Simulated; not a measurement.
# Al2Ni2, PBE0: a self-consistent calculation at fixed positions

Program: an electronic-structure code (development build), plane waves with its own PAW datasets. The cell is strained, with displaced atoms. It was generated, and needn't be a real material.

## Input

Lengths are in Å, energies in eV and positions fractional. Keys for the starting density, mixing and convergence are left out.

```yaml
crystal:
  lattice:
    - [2.822005, -0.000921, -2.817503]
    - [-0.007121, 2.830876, -0.0062]
    - [2.820486, -0.013321, 2.815985]
  atoms:
    - { symbol: Al, position: [0.018295, 0.985758, 0.008287] }
    - { symbol: Al, position: [0.499306, 0.985435, 0.489613] }
    - { symbol: Ni, position: [0.994512, 0.490894, 0.500917] }
    - { symbol: Ni, position: [0.49654, 0.510773, 0.008834] }
kpoints:
  mp_grid: { grid: [3, 4, 3], shift: [0, 0, 0] }
magnetization:
  spin_polarized: false
scf:
  occupations: { method: gaussian, width: 0.0961 }
hamiltonian:
  pseudopotentials: { kind: paw }
  xc: pbe0
basis:
  ecutwfc: 420
```

## Result

The hybrid ran on the mesh above. Its free energy and density were then corrected to a 5×6×5 mesh, by adding the change that a PBE run showed between the two meshes.

- Free energy: -12754.3721 eV per cell, -3188.5930 eV per atom (its zero depends on the PAW datasets)
- Valence electrons: 42
- k-points at the start of the run: 19
- Spin: not polarised

Electrons near each atom are the smooth valence density's integral over a sphere (radii in Å: Al 1.40, Ni 1.38). The spheres may overlap, only waves up to 11 Å⁻¹ are summed, and the values aren't ionic charges.

| Atom | Electrons |
|---|---|
| Al 1 | 2.72 |
| Al 2 | 2.72 |
| Ni 3 | 18.14 |
| Ni 4 | 18.15 |

Long-wave Fourier components of the smooth valence density, as its integral over the cell times exp(-iG·r), in electrons:

| h k l | d, Å | Re | Im |
|---|---|---|---|
| 1 0 0 | 3.988 | -0.01 | 0.04 |
| 0 0 1 | 3.986 | -0.02 | -0.92 |
| 0 1 0 | 2.831 | -25.8 | 0.24 |
| 1 0 1 | 2.821 | -25.8 | 0.02 |
| 1 0 -1 | 2.817 | -25.8 | -1.64 |
| 0 1 -1 | 2.315 | -0.02 | 0.90 |
| 1 -1 0 | 2.309 | -0.05 | 1.33 |
| 1 1 0 | 2.308 | 0.04 | -1.63 |
| 0 1 1 | 2.301 | 0.08 | 2.05 |
| 1 -1 1 | 2.003 | 20.7 | 0.09 |
| 1 1 -1 | 2.001 | 20.7 | 1.11 |
| 2 0 0 | 1.994 | 20.6 | 1.21 |
| 1 1 1 | 1.993 | 20.5 | -0.17 |
| 0 0 2 | 1.993 | 20.6 | -1.28 |

This state isn't known to be the ground state.
